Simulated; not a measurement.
# Sb2B8Os6, PBE: a self-consistent calculation at fixed positions

Program: an electronic-structure code (development build), plane waves with its own PAW datasets. The cell is a known structure type with other elements put in, then strained and with its atoms displaced. It was generated, and needn't be a real material.

## Input

Lengths are in Å, energies in eV and positions fractional. Keys for the starting density, mixing and convergence are left out.

```yaml
crystal:
  lattice:
    - [3.100411, 0.020203, -0.050738]
    - [1.509079, -6.203343, -0.059093]
    - [0.169974, -0.055498, -10.234216]
  atoms:
    - { symbol: Sb, position: [0.45727, 0.019127, 0.012389] }
    - { symbol: Sb, position: [0.499745, 0.997567, 0.494473] }
    - { symbol: B, position: [0.130665, 0.684544, 0.895607] }
    - { symbol: B, position: [0.842488, 0.307772, 0.387681] }
    - { symbol: B, position: [0.791772, 0.299991, 0.119804] }
    - { symbol: B, position: [0.161305, 0.7027, 0.614962] }
    - { symbol: B, position: [0.356229, 0.241802, 0.75733] }
    - { symbol: B, position: [0.541695, 0.78945, 0.269494] }
    - { symbol: Os, position: [0.064431, 0.93855, 0.742929] }
    - { symbol: Os, position: [0.914807, 0.041289, 0.2416] }
    - { symbol: B, position: [0.722375, 0.690799, 0.739288] }
    - { symbol: B, position: [0.354156, 0.348915, 0.238986] }
    - { symbol: Os, position: [0.253442, 0.580201, 0.386783] }
    - { symbol: Os, position: [0.825561, 0.396072, 0.894269] }
    - { symbol: Os, position: [0.74806, 0.419614, 0.622283] }
    - { symbol: Os, position: [0.170395, 0.594969, 0.134175] }
kpoints:
  mp_grid: { grid: [6, 3, 2], shift: [0.5, 0.5, 0.0] }
magnetization:
  spin_polarized: false
scf:
  occupations: { method: fermi_dirac }
  lower_state_search: "off"
hamiltonian:
  pseudopotentials: { kind: paw }
  xc: pbe
basis:
  ecutwfc: 420
```

## Result

- Free energy: -82516.9262 eV per cell, -5157.3079 eV per atom (its zero depends on the PAW datasets)
- Energy extrapolated to zero smearing: -82516.8274 eV per cell
- Valence electrons: 150
- k-points at the start of the run: 18
- Spin: not polarised

Electrons near each atom are the smooth valence density's integral over a sphere (radii in Å: Sb 1.40, B 1.15, Os 1.40). The spheres may overlap, only waves up to 11 Å⁻¹ are summed, and the values aren't ionic charges.

| Atom | Electrons |
|---|---|
| Sb 1 | 13.12 |
| Sb 2 | 13.08 |
| B 3 | 2.72 |
| B 4 | 2.81 |
| B 5 | 3.16 |
| B 6 | 3.17 |
| B 7 | 2.85 |
| B 8 | 3.06 |
| Os 9 | 15.24 |
| Os 10 | 15.28 |
| B 11 | 3.23 |
| B 12 | 3.56 |
| Os 13 | 15.11 |
| Os 14 | 14.87 |
| Os 15 | 14.93 |
| Os 16 | 15.10 |

Long-wave Fourier components of the smooth valence density, as its integral over the cell times exp(-iG·r), in electrons:

| h k l | d, Å | Re | Im |
|---|---|---|---|
| 0 0 1 | 10.230 | -0.44 | -3.06 |
| 0 1 0 | 6.213 | 0.17 | -0.12 |
| 0 1 1 | 5.337 | 6.75 | -4.88 |
| 0 1 -1 | 5.284 | -4.04 | -3.64 |
| 0 0 2 | 5.115 | -5.52 | -3.94 |
| 0 1 2 | 3.971 | -0.42 | -6.38 |
| 0 1 -2 | 3.927 | -4.05 | -1.90 |
| 0 0 3 | 3.410 | -0.22 | -0.77 |
| 0 2 0 | 3.106 | 40.3 | 1.30 |
| 1 0 0 | 3.016 | 6.48 | -1.41 |
| 0 1 3 | 3.003 | 15.0 | -5.39 |
| 1 1 0 | 2.997 | 11.9 | 1.55 |
| 0 2 1 | 2.982 | -30.7 | -5.41 |
| 0 1 -3 | 2.975 | -16.5 | 2.94 |

This state isn't known to be the ground state.
